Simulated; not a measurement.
# Au6Zn3Ce3, PBE: a self-consistent calculation at fixed positions

Program: an electronic-structure code (development build), plane waves with its own PAW datasets. The cell is a known structure type with other elements put in, then strained and with its atoms displaced. It was generated, and needn't be a real material.

## Input

Lengths are in Å, energies in eV and positions fractional. Keys for the starting density, mixing and convergence are left out.

```yaml
crystal:
  lattice:
    - [5.949867, 0.043018, 0.002009]
    - [-2.937679, 5.08711, -0.006426]
    - [0.002886, -0.008993, 8.524672]
  atoms:
    - { symbol: Au, position: [0.145166, 0.290332, 0.003937] }
    - { symbol: Au, position: [0.850479, 0.157846, 0.339373] }
    - { symbol: Au, position: [0.679854, 0.847011, 0.667599] }
    - { symbol: Au, position: [0.834489, 0.669991, 0.003737] }
    - { symbol: Au, position: [0.171534, 0.845394, 0.328334] }
    - { symbol: Au, position: [0.295245, 0.130808, 0.663286] }
    - { symbol: Zn, position: [0.496362, 0.983768, 0.502177] }
    - { symbol: Zn, position: [0.515261, 0.501678, 0.838004] }
    - { symbol: Zn, position: [0.001399, 0.503544, 0.164499] }
    - { symbol: Ce, position: [0.498393, 0.012955, 0.004002] }
    - { symbol: Ce, position: [0.528742, 0.52215, 0.315615] }
    - { symbol: Ce, position: [0.999823, 0.48424, 0.660853] }
kpoints:
  mp_grid: { grid: [4, 4, 2], shift: [0.5, 0.0, 0.0] }
magnetization:
  spin_polarized: false
scf:
  occupations: { method: fermi_dirac }
  lower_state_search: "off"
hamiltonian:
  pseudopotentials: { kind: paw }
  xc: pbe
basis:
  ecutwfc: 420
```

## Result

- Free energy: -108580.0146 eV per cell, -9048.3345 eV per atom (its zero depends on the PAW datasets)
- Energy extrapolated to zero smearing: -108579.5313 eV per cell
- Valence electrons: 186
- k-points at the start of the run: 16
- Spin: not polarised

Electrons near each atom are the smooth valence density's integral over a sphere (radii in Å: Au 1.40, Zn 1.40, Ce 1.40). The spheres may overlap, only waves up to 11 Å⁻¹ are summed, and the values aren't ionic charges.

| Atom | Electrons |
|---|---|
| Au 1 | 17.98 |
| Au 2 | 18.00 |
| Au 3 | 18.10 |
| Au 4 | 18.19 |
| Au 5 | 18.08 |
| Au 6 | 17.96 |
| Zn 7 | 12.63 |
| Zn 8 | 12.30 |
| Zn 9 | 12.56 |
| Ce 10 | 9.26 |
| Ce 11 | 9.25 |
| Ce 12 | 9.24 |

Long-wave Fourier components of the smooth valence density, as its integral over the cell times exp(-iG·r), in electrons:

| h k l | d, Å | Re | Im |
|---|---|---|---|
| 0 0 1 | 8.525 | 0.80 | -1.84 |
| 1 0 0 | 5.174 | 4.98 | 1.17 |
| 1 -1 0 | 5.109 | 2.42 | -0.68 |
| 0 1 0 | 5.108 | 7.38 | 0.79 |
| 1 0 -1 | 4.424 | 16.1 | 29.3 |
| 1 0 1 | 4.422 | 15.1 | -25.8 |
| 0 1 -1 | 4.386 | -35.7 | -5.01 |
| 1 -1 1 | 4.386 | 18.5 | 23.2 |
| 1 -1 -1 | 4.379 | 19.4 | -31.7 |
| 0 1 1 | 4.378 | -34.6 | 0.15 |
| 0 0 2 | 4.262 | 0.48 | -3.30 |
| 1 0 -2 | 3.291 | 1.22 | 6.03 |
| 1 0 2 | 3.289 | -3.52 | -3.66 |
| 0 1 -2 | 3.276 | 3.54 | -2.33 |

This state isn't known to be the ground state.
